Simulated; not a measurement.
# K3GaF6, a composed functional: a self-consistent calculation at fixed positions

Program: an electronic-structure code (development build), plane waves with its own PAW datasets. The cell is a known structure type with other elements put in, at an estimated volume. It was generated, and needn't be a real material.

## Input

Lengths are in Å, energies in eV and positions fractional. Keys for the starting density, mixing and convergence are left out.

```yaml
crystal:
  lattice:
    - [0.0, 4.643238, 4.643238]
    - [4.643238, 0.0, 4.643238]
    - [4.643238, 4.643238, 0.0]
  atoms:
    - { symbol: K, position: [0.75, 0.75, 0.75] }
    - { symbol: K, position: [0.25, 0.25, 0.25] }
    - { symbol: K, position: [0.0, 0.0, 0.0] }
    - { symbol: Ga, position: [0.5, 0.5, 0.5] }
    - { symbol: F, position: [0.2965, 0.7035, 0.7035] }
    - { symbol: F, position: [0.7035, 0.2965, 0.7035] }
    - { symbol: F, position: [0.7035, 0.2965, 0.2965] }
    - { symbol: F, position: [0.2965, 0.7035, 0.2965] }
    - { symbol: F, position: [0.7035, 0.7035, 0.2965] }
    - { symbol: F, position: [0.2965, 0.2965, 0.7035] }
kpoints:
  mp_grid: { grid: [2, 2, 2], shift: [0, 0, 0] }
magnetization:
  spin_polarized: false
scf:
  occupations: { method: fermi_dirac }
hamiltonian:
  pseudopotentials: { kind: paw }
  xc:
    exchange: pbe
    correlation: pbe
    exx: { coeff: 0.285, omega: 0.261 }
basis:
  ecutwfc: 420
```

## Result

The hybrid ran on the mesh above. Its free energy and density were then corrected to a 4×4×4 mesh, by adding the change that a PBE run showed between the two meshes.

- Free energy: -13259.6336 eV per cell, -1325.9634 eV per atom (its zero depends on the PAW datasets)
- Valence electrons: 82
- k-points at the start of the run: 3
- Spin: not polarised

Electrons near each atom are the smooth valence density's integral over a sphere (radii in Å: K 1.40, Ga 1.40, F 0.96). The spheres may overlap, only waves up to 11 Å⁻¹ are summed, and the values aren't ionic charges.

| Atom | Electrons |
|---|---|
| K 1 | 7.76 |
| K 2 | 7.76 |
| K 3 | 7.83 |
| Ga 4 | 13.36 |
| F 5 | 6.76 |
| F 6 | 6.76 |
| F 7 | 6.76 |
| F 8 | 6.76 |
| F 9 | 6.76 |
| F 10 | 6.76 |

Long-wave Fourier components of the smooth valence density, as its integral over the cell times exp(-iG·r), in electrons:

| h k l | d, Å | Re | Im |
|---|---|---|---|
| 0 0 1 | 5.362 | -15.4 | 0.00 |
| 0 1 0 | 5.362 | -15.4 | 0.00 |
| 1 0 0 | 5.362 | -15.4 | 0.00 |
| 1 1 1 | 5.362 | -15.4 | 0.00 |
| 0 1 1 | 4.643 | 19.1 | 0.00 |
| 1 0 1 | 4.643 | 19.1 | 0.00 |
| 1 1 0 | 4.643 | 19.1 | 0.00 |
| 0 1 -1 | 3.283 | 17.8 | 0.00 |
| 1 0 -1 | 3.283 | 17.8 | 0.00 |
| 1 1 2 | 3.283 | 17.8 | 0.00 |
| 1 -1 0 | 3.283 | 17.8 | 0.00 |
| 1 2 1 | 3.283 | 17.8 | 0.00 |
| 2 1 1 | 3.283 | 17.8 | 0.00 |
| 0 1 2 | 2.800 | -1.76 | 0.00 |

This state isn't known to be the ground state.
